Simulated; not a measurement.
# Ru3Be, r2SCAN with spin-orbit coupling: a self-consistent calculation at fixed positions

Program: an electronic-structure code (development build), plane waves with its own PAW datasets. The cell is a known structure type with other elements put in, at an estimated volume. It was generated, and needn't be a real material.

## Input

Lengths are in Å, energies in eV and positions fractional. Keys for the starting density, mixing and convergence are left out.

```yaml
crystal:
  lattice:
    - [3.707369, 0.0, 0.0]
    - [0.0, 3.707369, 0.0]
    - [0.0, 0.0, 3.707369]
  atoms:
    - { symbol: Ru, position: [0.0, 0.5, 0.5] }
    - { symbol: Ru, position: [0.5, 0.0, 0.5] }
    - { symbol: Ru, position: [0.5, 0.5, 0.0] }
    - { symbol: Be, position: [0.0, 0.0, 0.0] }
kpoints:
  mp_grid: { grid: [5, 5, 5], shift: [0.0, 0.0, 0.0] }
magnetization:
  noncollinear: true
  spin_orbit: true
scf:
  occupations: { method: fermi_dirac, width: 0.1279 }
hamiltonian:
  pseudopotentials: { kind: paw_fr }
  xc: r2scan
basis:
  ecutwfc: 500
```

## Result

- Free energy: -17745.1739 eV per cell, -4436.2935 eV per atom (its zero depends on the PAW datasets)
- Energy extrapolated to zero smearing: -17745.0337 eV per cell
- Valence electrons: 50
- k-points at the start of the run: 10
- Spin: spinor wavefunctions, with every site's spin moment under 0.01 μB

Electrons near each atom are the smooth valence density's integral over a sphere (radii in Å: Ru 1.40, Be 1.31). The spheres may overlap, only waves up to 11 Å⁻¹ are summed, and the values aren't ionic charges.

| Atom | Electrons |
|---|---|
| Ru 1 | 15.42 |
| Ru 2 | 15.42 |
| Ru 3 | 15.42 |
| Be 4 | 2.07 |

Long-wave Fourier components of the smooth valence density, as its integral over the cell times exp(-iG·r), in electrons:

| h k l | d, Å | Re | Im |
|---|---|---|---|
| 0 0 1 | 3.707 | -10.4 | 0.00 |
| 0 1 0 | 3.707 | -10.4 | 0.00 |
| 1 0 0 | 3.707 | -10.4 | 0.00 |
| 0 1 1 | 2.622 | -8.04 | 0.00 |
| 0 1 -1 | 2.622 | -8.04 | 0.00 |
| 1 0 1 | 2.622 | -8.04 | 0.00 |
| 1 0 -1 | 2.622 | -8.04 | 0.00 |
| 1 1 0 | 2.622 | -8.04 | 0.00 |
| 1 -1 0 | 2.622 | -8.04 | 0.00 |
| 1 1 1 | 2.140 | 19.3 | 0.00 |
| 1 1 -1 | 2.140 | 19.3 | 0.00 |
| 1 -1 1 | 2.140 | 19.3 | 0.00 |
| 1 -1 -1 | 2.140 | 19.3 | 0.00 |
| 0 0 2 | 1.854 | 15.0 | 0.00 |

A later search on this cell and these settings reached a state 10 meV per atom lower, so the state above isn't the ground state.
